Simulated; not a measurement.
# Eu2Sn2Pb2S8, PBE: a self-consistent calculation at fixed positions

Program: an electronic-structure code (development build), plane waves with its own PAW datasets. The cell is disordered. It was generated, and needn't be a real material.

## Input

Lengths are in Å, energies in eV and positions fractional. Keys for the starting density, mixing and convergence are left out.

```yaml
crystal:
  lattice:
    - [7.975026, -0.525144, 0.444293]
    - [0.533323, 6.904376, -0.249726]
    - [1.169714, 1.075433, 6.95785]
  atoms:
    - { symbol: Eu, position: [0.031682, 0.349515, 0.846652] }
    - { symbol: Eu, position: [0.236763, 0.411928, 0.292356] }
    - { symbol: Sn, position: [0.576996, 0.40334, 0.895434] }
    - { symbol: Sn, position: [0.715227, 0.057539, 0.677005] }
    - { symbol: Pb, position: [0.706601, 0.400277, 0.315726] }
    - { symbol: Pb, position: [0.616616, 0.947223, 0.238189] }
    - { symbol: S, position: [0.456219, 0.636862, 0.546583] }
    - { symbol: S, position: [0.94579, 0.075072, 0.308551] }
    - { symbol: S, position: [0.949513, 0.708316, 0.495456] }
    - { symbol: S, position: [0.379105, 0.063978, 0.575173] }
    - { symbol: S, position: [0.034432, 0.780158, 0.1113] }
    - { symbol: S, position: [0.370601, 0.813955, 0.98236] }
    - { symbol: S, position: [0.7857, 0.725138, 0.93097] }
    - { symbol: S, position: [0.0752, 0.901631, 0.735622] }
kpoints:
  mp_grid: { grid: [3, 3, 3], shift: [0.5, 0.0, 0.0] }
magnetization:
  spin_polarized: false
scf:
  occupations: { method: fermi_dirac }
  lower_state_search: "off"
hamiltonian:
  pseudopotentials: { kind: paw }
  xc: pbe
basis:
  ecutwfc: 420
```

## Result

- Free energy: -60597.7298 eV per cell, -4328.4093 eV per atom (its zero depends on the PAW datasets)
- Energy extrapolated to zero smearing: -60596.7287 eV per cell
- Valence electrons: 138
- k-points at the start of the run: 14
- Spin: not polarised

Electrons near each atom are the smooth valence density's integral over a sphere (radii in Å: Eu 1.40, Sn 1.40, Pb 1.40, S 1.32). The spheres may overlap, only waves up to 11 Å⁻¹ are summed, and the values aren't ionic charges.

| Atom | Electrons |
|---|---|
| Eu 1 | 14.60 |
| Eu 2 | 14.59 |
| Sn 3 | 12.04 |
| Sn 4 | 12.04 |
| Pb 5 | 11.90 |
| Pb 6 | 11.86 |
| S 7 | 5.06 |
| S 8 | 5.17 |
| S 9 | 5.04 |
| S 10 | 5.07 |
| S 11 | 4.99 |
| S 12 | 5.00 |
| S 13 | 5.14 |
| S 14 | 5.02 |

Long-wave Fourier components of the smooth valence density, as its integral over the cell times exp(-iG·r), in electrons:

| h k l | d, Å | Re | Im |
|---|---|---|---|
| 1 0 0 | 7.829 | -2.08 | 16.5 |
| 0 0 1 | 6.924 | 1.46 | -3.32 |
| 0 1 0 | 6.872 | -7.16 | -11.8 |
| 1 0 1 | 5.822 | -0.45 | 6.62 |
| 0 1 1 | 5.224 | -5.68 | 7.73 |
| 1 -1 0 | 5.210 | -4.22 | 12.9 |
| 1 1 0 | 5.120 | -1.20 | 11.4 |
| 1 0 -1 | 4.722 | 6.54 | -6.47 |
| 1 1 1 | 4.666 | 8.16 | -2.54 |
| 0 1 -1 | 4.591 | -11.5 | -5.18 |
| 1 -1 1 | 4.248 | 4.90 | -6.58 |
| 1 -1 -1 | 4.084 | -3.15 | 0.42 |
| 2 0 0 | 3.915 | 0.11 | -21.5 |
| 2 0 1 | 3.759 | 10.3 | 9.05 |

This state isn't known to be the ground state.
